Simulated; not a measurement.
# Se2K3CaO8, r2SCAN: a self-consistent calculation at fixed positions

Program: an electronic-structure code (development build), plane waves with its own PAW datasets. The cell is a known structure type with other elements put in, then strained and with its atoms displaced. It was generated, and needn't be a real material.

## Input

Lengths are in Å, energies in eV and positions fractional. Keys for the starting density, mixing and convergence are left out.

```yaml
crystal:
  lattice:
    - [6.012432, -0.000421, -0.018147]
    - [-3.00658, 5.216828, 0.025333]
    - [-0.023205, 0.024008, 7.70803]
  atoms:
    - { symbol: Se, position: [0.335405, 0.678059, 0.278927] }
    - { symbol: Se, position: [0.679337, 0.341948, 0.720089] }
    - { symbol: K, position: [0.348265, 0.669181, 0.820632] }
    - { symbol: K, position: [0.663803, 0.334763, 0.174162] }
    - { symbol: K, position: [0.001282, 0.994356, 0.501172] }
    - { symbol: Ca, position: [0.00635, 0.003069, 0.010175] }
    - { symbol: O, position: [0.336091, 0.665888, 0.483521] }
    - { symbol: O, position: [0.665579, 0.321336, 0.511733] }
    - { symbol: O, position: [0.180657, 0.364737, 0.197799] }
    - { symbol: O, position: [0.630775, 0.810604, 0.198586] }
    - { symbol: O, position: [0.189594, 0.834967, 0.189254] }
    - { symbol: O, position: [0.369483, 0.18262, 0.802374] }
    - { symbol: O, position: [0.825906, 0.635576, 0.805523] }
    - { symbol: O, position: [0.81211, 0.180017, 0.794786] }
kpoints:
  mp_grid: { grid: [4, 4, 3], shift: [0.0, 0.5, 0.5] }
magnetization:
  spin_polarized: false
scf:
  occupations: { method: gaussian, width: 0.0142 }
  lower_state_search: "off"
hamiltonian:
  pseudopotentials: { kind: paw }
  xc: r2scan
basis:
  ecutwfc: 500
```

## Result

- Free energy: -21954.6084 eV per cell, -1568.1863 eV per atom (its zero depends on the PAW datasets)
- Energy extrapolated to zero smearing: -21954.6082 eV per cell
- Valence electrons: 117
- k-points at the start of the run: 24
- Spin: not polarised

Electrons near each atom are the smooth valence density's integral over a sphere (radii in Å: Se 1.40, K 1.40, Ca 1.40, O 0.95). The spheres may overlap, only waves up to 11 Å⁻¹ are summed, and the values aren't ionic charges.

| Atom | Electrons |
|---|---|
| Se 1 | 17.97 |
| Se 2 | 18.11 |
| K 3 | 7.82 |
| K 4 | 7.82 |
| K 5 | 7.80 |
| Ca 6 | 8.40 |
| O 7 | 5.87 |
| O 8 | 5.82 |
| O 9 | 5.72 |
| O 10 | 5.82 |
| O 11 | 5.77 |
| O 12 | 5.73 |
| O 13 | 5.79 |
| O 14 | 5.83 |

Long-wave Fourier components of the smooth valence density, as its integral over the cell times exp(-iG·r), in electrons:

| h k l | d, Å | Re | Im |
|---|---|---|---|
| 0 0 1 | 7.708 | 2.21 | -0.48 |
| 0 1 0 | 5.216 | -8.39 | 0.62 |
| 1 -1 0 | 5.210 | -10.1 | -0.76 |
| 1 0 0 | 5.209 | -9.74 | 0.33 |
| 1 -1 -1 | 4.333 | -15.7 | -0.15 |
| 0 1 1 | 4.333 | 28.4 | -1.56 |
| 1 0 -1 | 4.320 | 29.4 | -1.14 |
| 1 0 1 | 4.312 | -18.3 | -0.11 |
| 0 1 -1 | 4.308 | -17.2 | 1.74 |
| 1 -1 1 | 4.300 | 28.6 | -1.40 |
| 0 0 2 | 3.854 | -31.1 | -1.65 |
| 1 -1 -2 | 3.111 | 27.8 | -0.11 |
| 0 1 2 | 3.109 | 8.49 | -1.30 |
| 1 0 -2 | 3.101 | 9.37 | 0.62 |

This state isn't known to be the ground state.
